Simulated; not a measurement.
# Te4CdAl2, PBE: a self-consistent calculation at fixed positions

Program: an electronic-structure code (development build), plane waves with its own PAW datasets. The cell is strained, with displaced atoms. It was generated, and needn't be a real material.

## Input

Lengths are in Å, energies in eV and positions fractional. Keys for the starting density, mixing and convergence are left out.

```yaml
crystal:
  lattice:
    - [-0.118082, 6.213712, 0.161055]
    - [6.08703, -0.118082, 0.05253]
    - [2.931123, 2.884242, -6.036238]
  atoms:
    - { symbol: Te, position: [0.392737, 0.363919, 0.747996] }
    - { symbol: Te, position: [0.626017, 0.127028, 0.246798] }
    - { symbol: Te, position: [0.866828, 0.84146, 0.767056] }
    - { symbol: Te, position: [0.123459, 0.646391, 0.233543] }
    - { symbol: Cd, position: [0.99118, 0.994794, 0.020464] }
    - { symbol: Al, position: [0.760323, 0.254144, 0.496993] }
    - { symbol: Al, position: [0.501749, 0.533618, 0.987899] }
kpoints:
  mp_grid: { grid: [3, 4, 3], shift: [0.5, 0.0, 0.0] }
magnetization:
  spin_polarized: false
scf:
  occupations: { method: fermi_dirac }
  lower_state_search: "off"
hamiltonian:
  pseudopotentials: { kind: paw }
  xc: pbe
basis:
  ecutwfc: 420
```

## Result

- Free energy: -37251.2301 eV per cell, -5321.6043 eV per atom (its zero depends on the PAW datasets)
- Energy extrapolated to zero smearing: -37251.2301 eV per cell
- Valence electrons: 90
- k-points at the start of the run: 19
- Spin: not polarised

Electrons near each atom are the smooth valence density's integral over a sphere (radii in Å: Te 1.40, Cd 1.40, Al 1.40). The spheres may overlap, only waves up to 11 Å⁻¹ are summed, and the values aren't ionic charges.

| Atom | Electrons |
|---|---|
| Te 1 | 14.21 |
| Te 2 | 14.21 |
| Te 3 | 14.25 |
| Te 4 | 14.27 |
| Cd 5 | 19.00 |
| Al 6 | 1.96 |
| Al 7 | 2.11 |

Long-wave Fourier components of the smooth valence density, as the integral over the cell of the density times exp(-iG·r), in electrons:

| h k l | d, Å | Re | Im |
|---|---|---|---|
| 0 0 1 | 6.136 | 20.7 | -2.17 |
| 1 0 0 | 5.659 | 14.5 | 4.49 |
| 0 1 0 | 5.491 | 15.4 | 1.46 |
| 1 0 1 | 5.422 | 16.1 | -4.27 |
| 0 1 1 | 5.410 | 15.8 | -0.40 |
| 1 -1 0 | 4.431 | 15.9 | -5.30 |
| 1 1 1 | 4.261 | 16.1 | -2.53 |
| 1 -1 -1 | 3.634 | 14.2 | -41.2 |
| 1 1 0 | 3.584 | 15.7 | 43.9 |
| 1 -1 1 | 3.552 | 18.1 | 40.8 |
| 1 0 -1 | 3.501 | 16.3 | 3.79 |
| 0 1 -1 | 3.424 | 14.0 | 7.12 |
| 1 1 2 | 3.421 | 17.2 | -44.3 |
| 0 1 2 | 3.365 | 13.0 | -2.69 |

This state isn't known to be the ground state.
